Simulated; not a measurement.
# Au2Zn2Sn2, r2SCAN: a self-consistent calculation at fixed positions

Program: an electronic-structure code (development build), plane waves with its own PAW datasets. The cell is a known structure type with other elements put in, then strained and with its atoms displaced. It was generated, and needn't be a real material.

## Input

Lengths are in Å, energies in eV and positions fractional. Keys for the starting density, mixing and convergence are left out.

```yaml
crystal:
  lattice:
    - [2.256046, 3.885188, -0.01259]
    - [-2.250363, 3.881907, -0.001978]
    - [-0.017065, -0.013526, 7.256847]
  atoms:
    - { symbol: Au, position: [0.052607, 0.008696, 0.237728] }
    - { symbol: Au, position: [0.040225, 0.958881, 0.724132] }
    - { symbol: Zn, position: [0.311087, 0.38338, 0.082887] }
    - { symbol: Zn, position: [0.656388, 0.699057, 0.540703] }
    - { symbol: Sn, position: [0.318517, 0.34917, 0.419116] }
    - { symbol: Sn, position: [0.657636, 0.659467, 0.952555] }
kpoints:
  mp_grid: { grid: [5, 5, 3], shift: [0.0, 0.5, 0.5] }
magnetization:
  spin_polarized: false
scf:
  occupations: { method: methfessel_paxton, width: 0.0289 }
  lower_state_search: "off"
hamiltonian:
  pseudopotentials: { kind: paw }
  xc: r2scan
basis:
  ecutwfc: 500
```

## Result

- Free energy: -45054.1829 eV per cell, -7509.0305 eV per atom (its zero depends on the PAW datasets)
- Energy extrapolated to zero smearing: -45054.1829 eV per cell
- Valence electrons: 90
- k-points at the start of the run: 38
- Spin: not polarised

Electrons near each atom are the smooth valence density's integral over a sphere (radii in Å: Au 1.40, Zn 1.40, Sn 1.40). The spheres may overlap, only waves up to 11 Å⁻¹ are summed, and the values aren't ionic charges.

| Atom | Electrons |
|---|---|
| Au 1 | 17.87 |
| Au 2 | 17.75 |
| Zn 3 | 11.42 |
| Zn 4 | 11.18 |
| Sn 5 | 12.36 |
| Sn 6 | 12.19 |

Long-wave Fourier components of the smooth valence density, as its integral over the cell times exp(-iG·r), in electrons:

| h k l | d, Å | Re | Im |
|---|---|---|---|
| 0 0 1 | 7.257 | -1.57 | -5.29 |
| 1 0 0 | 3.900 | 8.73 | -9.83 |
| 0 1 0 | 3.895 | 6.69 | 5.77 |
| 1 1 0 | 3.884 | 9.23 | -4.15 |
| 0 0 2 | 3.628 | -0.81 | -5.67 |
| 1 0 -1 | 3.444 | 12.7 | -0.86 |
| 0 1 1 | 3.435 | -19.1 | 2.84 |
| 1 1 -1 | 3.429 | -5.36 | -2.96 |
| 0 1 -1 | 3.429 | 10.8 | -3.65 |
| 1 0 1 | 3.427 | -13.9 | 1.08 |
| 1 1 1 | 3.419 | 9.16 | 1.15 |
| 1 0 -2 | 2.664 | -27.2 | 14.4 |
| 0 1 2 | 2.658 | -28.9 | -0.50 |
| 1 1 -2 | 2.656 | -30.4 | 4.81 |

This state isn't known to be the ground state.
